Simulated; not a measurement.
# W4Pb2Pd4, r2SCAN: a self-consistent calculation at fixed positions

Program: an electronic-structure code (development build), plane waves with its own PAW datasets. The cell is a known structure type with other elements put in, at an estimated volume. It was generated, and needn't be a real material.

## Input

Lengths are in Å, energies in eV and positions fractional. Keys for the starting density, mixing and convergence are left out.

```yaml
crystal:
  lattice:
    - [7.3025045, 0.0, 0.0]
    - [0.0, 7.3025045, 0.0]
    - [0.0, 0.0, 3.43055443]
  atoms:
    - { symbol: W, position: [0.1727, 0.6727, 0.5] }
    - { symbol: W, position: [0.3273, 0.1727, 0.5] }
    - { symbol: W, position: [0.8273, 0.3273, 0.5] }
    - { symbol: W, position: [0.6727, 0.8273, 0.5] }
    - { symbol: Pb, position: [0.0, 0.0, 0.0] }
    - { symbol: Pb, position: [0.5, 0.5, 0.0] }
    - { symbol: Pd, position: [0.3749, 0.8749, 0.0] }
    - { symbol: Pd, position: [0.1251, 0.3749, 0.0] }
    - { symbol: Pd, position: [0.6251, 0.1251, 0.0] }
    - { symbol: Pd, position: [0.8749, 0.6251, 0.0] }
kpoints:
  mp_grid: { grid: [3, 3, 5], shift: [0.5, 0.5, 0.0] }
magnetization:
  spin_polarized: false
scf:
  occupations: { method: fermi_dirac }
  lower_state_search: "off"
hamiltonian:
  pseudopotentials: { kind: paw }
  xc: r2scan
basis:
  ecutwfc: 500
```

## Result

- Free energy: -93364.6262 eV per cell, -9336.4626 eV per atom (its zero depends on the PAW datasets)
- Energy extrapolated to zero smearing: -93364.4443 eV per cell
- Valence electrons: 156
- k-points at the start of the run: 9
- Spin: not polarised

Electrons near each atom are the smooth valence density's integral over a sphere (radii in Å: W 1.40, Pb 1.40, Pd 1.40). The spheres may overlap, only waves up to 11 Å⁻¹ are summed, and the values aren't ionic charges.

| Atom | Electrons |
|---|---|
| W 1 | 12.12 |
| W 2 | 12.12 |
| W 3 | 12.12 |
| W 4 | 12.12 |
| Pb 5 | 12.12 |
| Pb 6 | 12.12 |
| Pd 7 | 17.59 |
| Pd 8 | 17.59 |
| Pd 9 | 17.59 |
| Pd 10 | 17.59 |

Long-wave Fourier components of the smooth valence density, as its integral over the cell times exp(-iG·r), in electrons:

| h k l | d, Å | Re | Im |
|---|---|---|---|
| 1 1 0 | 5.164 | -18.4 | 0.00 |
| 1 -1 0 | 5.164 | -18.4 | 0.00 |
| 0 2 0 | 3.651 | -2.08 | 0.00 |
| 2 0 0 | 3.651 | -2.08 | 0.00 |
| 0 0 1 | 3.431 | 34.8 | 0.00 |
| 1 2 0 | 3.266 | 11.9 | 0.00 |
| 1 -2 0 | 3.266 | -11.9 | 0.00 |
| 2 1 0 | 3.266 | -11.9 | 0.00 |
| 2 -1 0 | 3.266 | 11.9 | 0.00 |
| 1 1 1 | 2.857 | -2.07 | 0.00 |
| 1 1 -1 | 2.857 | -2.07 | 0.00 |
| 1 -1 1 | 2.857 | -2.07 | 0.00 |
| 1 -1 -1 | 2.857 | -2.07 | 0.00 |
| 2 2 0 | 2.582 | 20.1 | 0.00 |

This state isn't known to be the ground state.
